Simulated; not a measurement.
# ScSnNi2, PBE: a self-consistent calculation at fixed positions

Program: an electronic-structure code (development build), plane waves with its own PAW datasets. The cell is a known structure type with other elements put in, at an estimated volume. It was generated, and needn't be a real material.

## Input

Lengths are in Å, energies in eV and positions fractional. Keys for the starting density, mixing and convergence are left out.

```yaml
crystal:
  lattice:
    - [0.0, 3.101125, 3.101125]
    - [3.101125, 0.0, 3.101125]
    - [3.101125, 3.101125, 0.0]
  atoms:
    - { symbol: Sc, position: [0.5, 0.5, 0.5] }
    - { symbol: Sn, position: [0.0, 0.0, 0.0] }
    - { symbol: Ni, position: [0.25, 0.25, 0.25] }
    - { symbol: Ni, position: [0.75, 0.75, 0.75] }
kpoints:
  mp_grid: { grid: [5, 5, 5], shift: [0.0, 0.0, 0.0] }
magnetization:
  spin_polarized: false
scf:
  occupations: { method: cold, width: 0.1897 }
  lower_state_search: "off"
hamiltonian:
  pseudopotentials: { kind: paw }
  xc: pbe
basis:
  ecutwfc: 420
```

## Result

- Free energy: -19841.6165 eV per cell, -4960.4041 eV per atom (its zero depends on the PAW datasets)
- Energy extrapolated to zero smearing: -19841.6096 eV per cell
- Valence electrons: 61
- k-points at the start of the run: 10
- Spin: not polarised

Electrons near each atom are the smooth valence density's integral over a sphere (radii in Å: Sc 1.40, Sn 1.40, Ni 1.38). The spheres may overlap, only waves up to 11 Å⁻¹ are summed, and the values aren't ionic charges.

| Atom | Electrons |
|---|---|
| Sc 1 | 9.69 |
| Sn 2 | 12.42 |
| Ni 3 | 17.79 |
| Ni 4 | 17.79 |

Long-wave Fourier components of the smooth valence density, as its integral over the cell times exp(-iG·r), in electrons:

| h k l | d, Å | Re | Im |
|---|---|---|---|
| 0 0 1 | 3.581 | 2.09 | 0.00 |
| 0 1 0 | 3.581 | 2.09 | 0.00 |
| 1 0 0 | 3.581 | 2.09 | 0.00 |
| 1 1 1 | 3.581 | 2.09 | 0.00 |
| 0 1 1 | 3.101 | -12.8 | 0.00 |
| 1 0 1 | 3.101 | -12.8 | 0.00 |
| 1 1 0 | 3.101 | -12.8 | 0.00 |
| 0 1 -1 | 2.193 | 32.9 | 0.00 |
| 1 0 -1 | 2.193 | 32.9 | 0.00 |
| 1 1 2 | 2.193 | 32.9 | 0.00 |
| 1 2 1 | 2.193 | 32.9 | 0.00 |
| 1 -1 0 | 2.193 | 32.9 | 0.00 |
| 2 1 1 | 2.193 | 32.9 | 0.00 |
| 0 1 2 | 1.870 | 1.05 | 0.00 |

This state isn't known to be the ground state.
